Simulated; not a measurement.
# SmO, PBE: a self-consistent calculation at fixed positions

Program: an electronic-structure code (development build), plane waves with its own PAW datasets. The cell is a known structure type with other elements put in, at an estimated volume. It was generated, and needn't be a real material.

## Input

Lengths are in Å, energies in eV and positions fractional. Keys for the starting density, mixing and convergence are left out.

```yaml
crystal:
  lattice:
    - [0.0, 2.58061353, 2.58061353]
    - [2.58061353, 0.0, 2.58061353]
    - [2.58061353, 2.58061353, 0.0]
  atoms:
    - { symbol: Sm, position: [0.0, 0.0, 0.0], spin: 6.0 }
    - { symbol: O, position: [0.5, 0.5, 0.5] }
kpoints:
  mp_grid: { grid: [6, 6, 6], shift: [0.0, 0.0, 0.0] }
magnetization:
  spin_polarized: true
scf:
  occupations: { method: fermi_dirac, width: 0.0284 }
hamiltonian:
  pseudopotentials: { kind: paw }
  xc: pbe
basis:
  ecutwfc: 420
```

## Result

- Free energy: -8815.0574 eV per cell, -4407.5287 eV per atom (its zero depends on the PAW datasets)
- Energy extrapolated to zero smearing: -8815.0437 eV per cell
- Valence electrons: 22
- k-points at the start of the run: 112 (the crystal's symmetry wasn't imposed)
- Spin: collinear
- Total spin moment of the cell: about 6.0 μB

Electrons near each atom are the smooth valence density's integral over a sphere (radii in Å: Sm 1.40, O 0.95). The spheres may overlap, only waves up to 11 Å⁻¹ are summed, and the values aren't ionic charges. The spin moments are the program's own, from other spheres that don't overlap.

| Atom | Electrons | Spin moment, μB |
|---|---|---|
| Sm 1 | 13.81 | 5.56 |
| O 2 | 5.60 | -0.08 |

Long-wave Fourier components of the smooth valence density, as its integral over the cell times exp(-iG·r), in electrons:

| h k l | d, Å | Re | Im |
|---|---|---|---|
| 0 0 1 | 2.980 | 4.23 | 0.00 |
| 0 1 0 | 2.980 | 4.23 | 0.00 |
| 1 0 0 | 2.980 | 4.23 | 0.00 |
| 1 1 1 | 2.980 | 4.23 | 0.00 |
| 0 1 1 | 2.581 | 11.6 | 0.00 |
| 1 0 1 | 2.581 | 11.6 | 0.00 |
| 1 1 0 | 2.581 | 11.6 | 0.00 |
| 0 1 -1 | 1.825 | 6.92 | 0.00 |
| 1 0 -1 | 1.825 | 6.92 | 0.00 |
| 1 1 2 | 1.825 | 6.92 | 0.00 |
| 1 2 1 | 1.825 | 6.92 | 0.00 |
| 1 -1 0 | 1.825 | 6.92 | 0.00 |
| 2 1 1 | 1.825 | 6.92 | 0.00 |
| 0 1 2 | 1.556 | 1.09 | 0.00 |

This state isn't known to be the ground state. An open f shell has many self-consistent states, and a run often ends in a higher one.
